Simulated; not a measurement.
# AgW, r2SCAN: a self-consistent calculation at fixed positions

Program: an electronic-structure code (development build), plane waves with its own PAW datasets. The cell is a known structure type with other elements put in, at an estimated volume. It was generated, and needn't be a real material.

## Input

Lengths are in Å, energies in eV and positions fractional. Keys for the starting density, mixing and convergence are left out.

```yaml
crystal:
  lattice:
    - [0.0, 2.61924016, 2.61924016]
    - [2.61924016, 0.0, 2.61924016]
    - [2.61924016, 2.61924016, 0.0]
  atoms:
    - { symbol: Ag, position: [0.0, 0.0, 0.0] }
    - { symbol: W, position: [0.5, 0.5, 0.5] }
kpoints:
  mp_grid: { grid: [6, 6, 6], shift: [0.0, 0.0, 0.0] }
magnetization:
  spin_polarized: false
scf:
  occupations: { method: methfessel_paxton, width: 0.0637 }
  lower_state_search: "off"
hamiltonian:
  pseudopotentials: { kind: paw }
  xc: r2scan
basis:
  ecutwfc: 500
```

## Result

- Free energy: -17996.8522 eV per cell, -8998.4261 eV per atom (its zero depends on the PAW datasets)
- Energy extrapolated to zero smearing: -17996.8526 eV per cell
- Valence electrons: 33
- k-points at the start of the run: 16
- Spin: not polarised

Electrons near each atom are the smooth valence density's integral over a sphere (radii in Å: Ag 1.40, W 1.40). The spheres may overlap, only waves up to 11 Å⁻¹ are summed, and the values aren't ionic charges.

| Atom | Electrons |
|---|---|
| Ag 1 | 18.65 |
| W 2 | 12.19 |

Long-wave Fourier components of the smooth valence density, as its integral over the cell times exp(-iG·r), in electrons:

| h k l | d, Å | Re | Im |
|---|---|---|---|
| 0 0 1 | 3.024 | 5.37 | 0.00 |
| 0 1 0 | 3.024 | 5.37 | 0.00 |
| 1 0 0 | 3.024 | 5.37 | 0.00 |
| 1 1 1 | 3.024 | 5.37 | 0.00 |
| 0 1 1 | 2.619 | 17.3 | 0.00 |
| 1 0 1 | 2.619 | 17.3 | 0.00 |
| 1 1 0 | 2.619 | 17.3 | 0.00 |
| 0 1 -1 | 1.852 | 10.7 | 0.00 |
| 1 0 -1 | 1.852 | 10.7 | 0.00 |
| 1 1 2 | 1.852 | 10.7 | 0.00 |
| 1 2 1 | 1.852 | 10.7 | 0.00 |
| 1 -1 0 | 1.852 | 10.7 | 0.00 |
| 2 1 1 | 1.852 | 10.7 | 0.00 |
| 1 1 -1 | 1.579 | 3.31 | 0.00 |

This state isn't known to be the ground state.
